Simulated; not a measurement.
# Br6Ti2S8Ta2Sc4, PBE +U: a self-consistent calculation at fixed positions

Program: an electronic-structure code (development build), plane waves with its own PAW datasets. The cell is a stack of two films. It was generated, and needn't be a real material.

## Input

Lengths are in Å, energies in eV and positions fractional. Keys for the starting density, mixing and convergence are left out.

```yaml
crystal:
  lattice:
    - [7.399693, -0.205225, 0.07075]
    - [3.485591, -6.324621, -0.054055]
    - [0.117715, 0.17135, 12.43369]
  atoms:
    - { symbol: Br, position: [0.098509, 0.883098, 0.103025] }
    - { symbol: Br, position: [0.512152, 0.966, 0.034034] }
    - { symbol: Br, position: [0.613336, 0.430453, 0.172156] }
    - { symbol: Br, position: [0.256665, 0.784062, 0.369173] }
    - { symbol: Ti, position: [0.405311, 0.883087, 0.189198], spin: 1.0 }
    - { symbol: Ti, position: [0.477137, 0.368879, 0.331476], spin: -1.0 }
    - { symbol: Br, position: [0.735568, 0.902182, 0.298826] }
    - { symbol: Br, position: [0.157653, 0.317681, 0.227758] }
    - { symbol: S, position: [0.877503, 0.140938, 0.854502] }
    - { symbol: S, position: [0.198167, 0.990958, 0.598984] }
    - { symbol: S, position: [0.734316, 0.965347, 0.593472] }
    - { symbol: S, position: [0.758672, 0.440551, 0.595461] }
    - { symbol: S, position: [0.911045, 0.619378, 0.869892] }
    - { symbol: S, position: [0.188798, 0.44717, 0.613475] }
    - { symbol: S, position: [0.366402, 0.141151, 0.87886] }
    - { symbol: S, position: [0.351109, 0.640367, 0.893865] }
    - { symbol: Ta, position: [0.368188, 0.639585, 0.662563] }
    - { symbol: Ta, position: [0.719606, 0.955451, 0.805534] }
    - { symbol: Sc, position: [0.887757, 0.138812, 0.482691] }
    - { symbol: Sc, position: [0.852703, 0.640038, 0.480391] }
    - { symbol: Sc, position: [0.059371, 0.294722, 0.720755] }
    - { symbol: Sc, position: [0.351614, 0.157848, 0.478096] }
kpoints:
  mp_grid: { grid: [3, 3, 2], shift: [0.5, 0.0, 0.5] }
magnetization:
  spin_polarized: true
scf:
  occupations: { method: fermi_dirac }
hamiltonian:
  pseudopotentials: { kind: paw }
  xc: pbe
  hubbard:
    sites: [{ species: Ti, l: d, u_eff: 3.98 }]
    projectors: all-electron-ortho-atomic
basis:
  ecutwfc: 420
```

## Result

- Free energy: -57331.6580 eV per cell, -2605.9845 eV per atom (its zero depends on the PAW datasets)
- Energy extrapolated to zero smearing: -57331.4747 eV per cell
- Valence electrons: 184
- k-points at the start of the run: 9
- Spin: collinear
- Total spin moment of the cell: about -2.0 μB

Electrons near each atom are the smooth valence density's integral over a sphere (radii in Å: Br 1.40, Ti 1.40, S 1.32, Ta 1.40, Sc 1.40). The spheres may overlap, only waves up to 11 Å⁻¹ are summed, and the values aren't ionic charges. The spin moments are the program's own, from other spheres that don't overlap.

| Atom | Electrons | Spin moment, μB |
|---|---|---|
| Br 1 | 6.08 | -0.07 |
| Br 2 | 6.30 | -0.10 |
| Br 3 | 6.18 | 0.00 |
| Br 4 | 6.17 | -0.01 |
| Ti 5 | 10.85 | 1.21 |
| Ti 6 | 10.78 | -1.50 |
| Br 7 | 6.08 | -0.02 |
| Br 8 | 6.04 | -0.02 |
| S 9 | 5.34 | -0.01 |
| S 10 | 5.65 | -0.01 |
| S 11 | 5.42 | 0.00 |
| S 12 | 5.59 | -0.01 |
| S 13 | 5.35 | -0.02 |
| S 14 | 5.63 | -0.01 |
| S 15 | 5.36 | -0.07 |
| S 16 | 4.89 | -0.61 |
| Ta 17 | 10.97 | 0.51 |
| Ta 18 | 11.21 | -0.04 |
| Sc 19 | 9.71 | -0.09 |
| Sc 20 | 9.59 | -0.12 |
| Sc 21 | 9.81 | 0.00 |
| Sc 22 | 9.59 | -0.24 |

Long-wave Fourier components of the smooth valence density, as its integral over the cell times exp(-iG·r), in electrons:

| h k l | d, Å | Re | Im |
|---|---|---|---|
| 0 0 1 | 12.428 | -29.6 | 8.56 |
| 1 0 0 | 6.379 | -10.4 | -7.18 |
| 1 1 0 | 6.344 | -5.16 | -0.89 |
| 0 1 0 | 6.224 | 14.6 | -2.57 |
| 0 0 2 | 6.214 | -8.50 | -2.27 |
| 1 0 1 | 5.747 | -16.1 | 18.9 |
| 1 1 1 | 5.654 | -3.63 | -6.76 |
| 1 1 -1 | 5.647 | 1.10 | 3.89 |
| 0 1 -1 | 5.629 | 8.32 | 14.1 |
| 1 0 -1 | 5.607 | -1.30 | -20.4 |
| 0 1 1 | 5.503 | 12.9 | 9.14 |
| 1 0 2 | 4.521 | -4.92 | 5.02 |
| 0 1 -2 | 4.461 | 0.21 | -3.98 |
| 1 1 2 | 4.442 | -27.7 | -7.82 |

This state isn't known to be the ground state.
